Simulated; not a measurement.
# Sr2H2I2, PBE with spin-orbit coupling: a self-consistent calculation at fixed positions

Program: an electronic-structure code (development build), plane waves with its own PAW datasets. The cell matches entry 9009184 of the Crystallography Open Database, at 1.045 times its volume per atom.

## Input

Lengths are in Å, energies in eV and positions fractional. Keys for the starting density, mixing and convergence are left out.

```yaml
crystal:
  lattice:
    - [4.435613, 0.0, 0.0]
    - [0.0, 4.435613, 0.0]
    - [0.0, 0.0, 8.574909]
  atoms:
    - { symbol: Sr, position: [0.0, 0.5, 0.2] }
    - { symbol: Sr, position: [0.5, 0.0, 0.8] }
    - { symbol: H, position: [0.0, 0.0, 0.0] }
    - { symbol: H, position: [0.5, 0.5, 0.0] }
    - { symbol: I, position: [0.0, 0.5, 0.7] }
    - { symbol: I, position: [0.5, 0.0, 0.3] }
kpoints:
  mp_grid: { grid: [4, 4, 2], shift: [0.0, 0.0, 0.5] }
magnetization:
  noncollinear: true
  spin_orbit: true
scf:
  occupations: { method: gaussian, width: 0.2051 }
hamiltonian:
  pseudopotentials: { kind: paw_fr }
  xc: pbe
total_charge: 1
basis:
  ecutwfc: 420
```

## Result

- Free energy: -22164.5551 eV per cell, -3694.0925 eV per atom (its zero depends on the PAW datasets)
- Energy extrapolated to zero smearing: -22164.4969 eV per cell
- Valence electrons: 55
- k-points at the start of the run: 6
- Spin: spinor wavefunctions, with every site's spin moment under 0.01 μB

Electrons near each atom are the smooth valence density's integral over a sphere (radii in Å: Sr 1.40, H 0.66, I 1.40). The spheres may overlap, only waves up to 11 Å⁻¹ are summed, and the values aren't ionic charges.

| Atom | Electrons |
|---|---|
| Sr 1 | 7.93 |
| Sr 2 | 7.93 |
| H 3 | 0.55 |
| H 4 | 0.55 |
| I 5 | 15.08 |
| I 6 | 15.08 |

Long-wave Fourier components of the smooth valence density, as its integral over the cell times exp(-iG·r), in electrons:

| h k l | d, Å | Re | Im |
|---|---|---|---|
| 0 0 1 | 8.575 | -2.32 | 0.00 |
| 0 0 2 | 4.287 | -29.4 | 0.00 |
| 0 1 1 | 3.940 | 0.00 | -12.1 |
| 0 1 -1 | 3.940 | 0.00 | 12.1 |
| 1 0 1 | 3.940 | 0.00 | 12.1 |
| 1 0 -1 | 3.940 | 0.00 | -12.1 |
| 1 1 0 | 3.136 | -29.1 | 0.00 |
| 1 -1 0 | 3.136 | -29.1 | 0.00 |
| 0 1 2 | 3.083 | 0.00 | 17.8 |
| 0 1 -2 | 3.083 | 0.00 | -17.8 |
| 1 0 2 | 3.083 | 0.00 | -17.8 |
| 1 0 -2 | 3.083 | 0.00 | 17.8 |
| 1 1 1 | 2.946 | 4.74 | 0.00 |
| 1 1 -1 | 2.946 | 4.74 | 0.00 |

A later search on this cell and these settings reached a state 7.6 meV per atom lower, so the state above isn't the ground state.
